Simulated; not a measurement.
# Mg4Ti4O12, PBE +U: a self-consistent calculation at fixed positions

Program: an electronic-structure code (development build), plane waves with its own PAW datasets. The cell matches entry 9011261 of the Crystallography Open Database, at 1.020 times its volume per atom.

## Input

Lengths are in Å, energies in eV and positions fractional. Keys for the starting density, mixing and convergence are left out.

```yaml
crystal:
  lattice:
    - [2.54371337, -1.46861431, 9.32598617]
    - [-2.54371337, 1.46861431, 4.66299308]
    - [2.54371337, 4.40584292, 0.0]
  atoms:
    - { symbol: Mg, position: [0.3557, 0.3557, 0.0] }
    - { symbol: Mg, position: [0.8557, 0.3557, 0.5] }
    - { symbol: Mg, position: [0.1443, 0.6443, 0.5] }
    - { symbol: Mg, position: [0.6443, 0.6443, 0.0] }
    - { symbol: Ti, position: [0.1451, 0.1451, 0.0] }
    - { symbol: Ti, position: [0.6451, 0.1451, 0.5] }
    - { symbol: Ti, position: [0.3549, 0.8549, 0.5] }
    - { symbol: Ti, position: [0.8549, 0.8549, 0.0] }
    - { symbol: O, position: [0.393575, 0.9519, 0.168685] }
    - { symbol: O, position: [0.893575, 0.9519, 0.668685] }
    - { symbol: O, position: [0.088395, 0.56226, 0.136495] }
    - { symbol: O, position: [0.588395, 0.56226, 0.636495] }
    - { symbol: O, position: [0.25708, 0.22489, 0.69482] }
    - { symbol: O, position: [0.75708, 0.22489, 0.19482] }
    - { symbol: O, position: [0.106425, 0.0481, 0.331315] }
    - { symbol: O, position: [0.606425, 0.0481, 0.831315] }
    - { symbol: O, position: [0.411605, 0.43774, 0.363505] }
    - { symbol: O, position: [0.911605, 0.43774, 0.863505] }
    - { symbol: O, position: [0.24292, 0.77511, 0.80518] }
    - { symbol: O, position: [0.74292, 0.77511, 0.30518] }
kpoints:
  mp_grid: { grid: [3, 4, 4], shift: [0.5, 0.5, 0.0] }
magnetization:
  spin_polarized: true
scf:
  occupations: { method: fermi_dirac }
hamiltonian:
  pseudopotentials: { kind: paw }
  xc: pbe
  hubbard:
    projectors: all-electron-ortho-atomic
    sites: [{ species: Ti, l: d, u_eff: 2.97 }]
basis:
  ecutwfc: 420
```

## Result

- Free energy: -24522.3622 eV per cell, -1226.1181 eV per atom (its zero depends on the PAW datasets)
- Energy extrapolated to zero smearing: -24522.3622 eV per cell
- Valence electrons: 160
- k-points at the start of the run: 24
- Spin: collinear, with every site's spin moment under 0.01 μB

Electrons near each atom are the smooth valence density's integral over a sphere (radii in Å: Mg 1.40, Ti 1.40, O 0.95). The spheres may overlap, only waves up to 11 Å⁻¹ are summed, and the values aren't ionic charges.

| Atom | Electrons |
|---|---|
| Mg 1 | 9.53 |
| Mg 2 | 9.53 |
| Mg 3 | 9.53 |
| Mg 4 | 9.53 |
| Ti 5 | 11.93 |
| Ti 6 | 11.93 |
| Ti 7 | 11.93 |
| Ti 8 | 11.93 |
| O 9 | 5.78 |
| O 10 | 5.78 |
| O 11 | 5.78 |
| O 12 | 5.78 |
| O 13 | 5.78 |
| O 14 | 5.78 |
| O 15 | 5.78 |
| O 16 | 5.78 |
| O 17 | 5.78 |
| O 18 | 5.78 |
| O 19 | 5.78 |
| O 20 | 5.78 |

Long-wave Fourier components of the smooth valence density, as its integral over the cell times exp(-iG·r), in electrons:

| h k l | d, Å | Re | Im |
|---|---|---|---|
| 2 1 0 | 4.663 | -8.10 | 0.00 |
| 1 0 -1 | 4.202 | 5.66 | 0.00 |
| 0 1 0 | 4.202 | 5.66 | 0.00 |
| 1 0 1 | 4.202 | 5.66 | 0.00 |
| 1 1 1 | 3.728 | -22.1 | 0.00 |
| 2 0 0 | 3.728 | -22.1 | 0.00 |
| 1 1 -1 | 3.728 | -22.1 | 0.00 |
| 3 1 -1 | 2.739 | -42.2 | 0.00 |
| 3 1 1 | 2.739 | -42.2 | 0.00 |
| 2 2 0 | 2.739 | -42.2 | 0.00 |
| 1 -1 -1 | 2.544 | 28.0 | 0.00 |
| 0 0 2 | 2.544 | 28.0 | 0.00 |
| 1 -1 1 | 2.544 | 28.0 | 0.00 |
| 3 2 1 | 2.362 | -1.21 | 0.00 |

This state isn't known to be the ground state.
